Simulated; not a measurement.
# TiS2Li, B3LYP5: a self-consistent calculation at fixed positions

Program: an electronic-structure code (development build), plane waves with its own PAW datasets. The cell is strained, with displaced atoms. It was generated, and needn't be a real material.

## Input

Lengths are in Å, energies in eV and positions fractional. Keys for the starting density, mixing and convergence are left out.

```yaml
crystal:
  lattice:
    - [3.330055, 0.006187, 0.003028]
    - [-1.659669, 2.878618, -0.009151]
    - [0.005064, -0.014747, 5.586651]
  atoms:
    - { symbol: Ti, position: [0.980881, 0.985549, 5.3e-05], spin: 1.0 }
    - { symbol: S, position: [0.290213, 0.614557, 0.236804] }
    - { symbol: S, position: [0.656171, 0.350984, 0.738615] }
    - { symbol: Li, position: [0.070428, 0.04499, 0.497521] }
kpoints:
  mp_grid: { grid: [6, 6, 3], shift: [0, 0, 0] }
magnetization:
  spin_polarized: true
scf:
  occupations: { method: fermi_dirac }
hamiltonian:
  pseudopotentials: { kind: paw }
  xc: b3lyp5
basis:
  ecutwfc: 420
```

## Result

- Free energy: -4523.1099 eV per cell, -1130.7775 eV per atom (its zero depends on the PAW datasets)
- Energy extrapolated to zero smearing: -4523.1040 eV per cell
- Valence electrons: 27
- k-points at the start of the run: 56
- Spin: collinear
- Total spin moment of the cell: about 0.7 μB

Electrons near each atom are the smooth valence density's integral over a sphere (radii in Å: Ti 1.40, S 1.32, Li 1.40). The spheres may overlap, only waves up to 11 Å⁻¹ are summed, and the values aren't ionic charges. The spin moments are the program's own, from other spheres that don't overlap.

| Atom | Electrons | Spin moment, μB |
|---|---|---|
| Ti 1 | 11.40 | 0.46 |
| S 2 | 5.74 | 0.00 |
| S 3 | 5.66 | -0.01 |
| Li 4 | 3.53 | 0.00 |

Long-wave Fourier components of the smooth valence density, as its integral over the cell times exp(-iG·r), in electrons:

| h k l | d, Å | Re | Im |
|---|---|---|---|
| 0 0 1 | 5.587 | 7.64 | -0.02 |
| 1 0 0 | 2.888 | 6.67 | -0.32 |
| 0 1 0 | 2.882 | 5.41 | -0.27 |
| 1 -1 0 | 2.879 | 6.91 | -0.21 |
| 0 0 2 | 2.793 | 3.90 | -0.70 |
| 1 0 -1 | 2.567 | 8.36 | 1.89 |
| 0 1 -1 | 2.567 | 1.75 | 1.00 |
| 1 0 1 | 2.564 | 1.23 | 0.59 |
| 1 -1 1 | 2.563 | 8.23 | 0.94 |
| 0 1 1 | 2.555 | 7.44 | 1.58 |
| 1 -1 -1 | 2.555 | 1.01 | 0.56 |
| 0 1 -2 | 2.011 | 7.34 | -0.07 |
| 1 -1 2 | 2.009 | 7.00 | 0.09 |
| 1 0 -2 | 2.009 | 6.85 | -0.09 |

This state isn't known to be the ground state. A hybrid can settle in a wrong state on a partly filled d or f shell, so these values are doubtful.
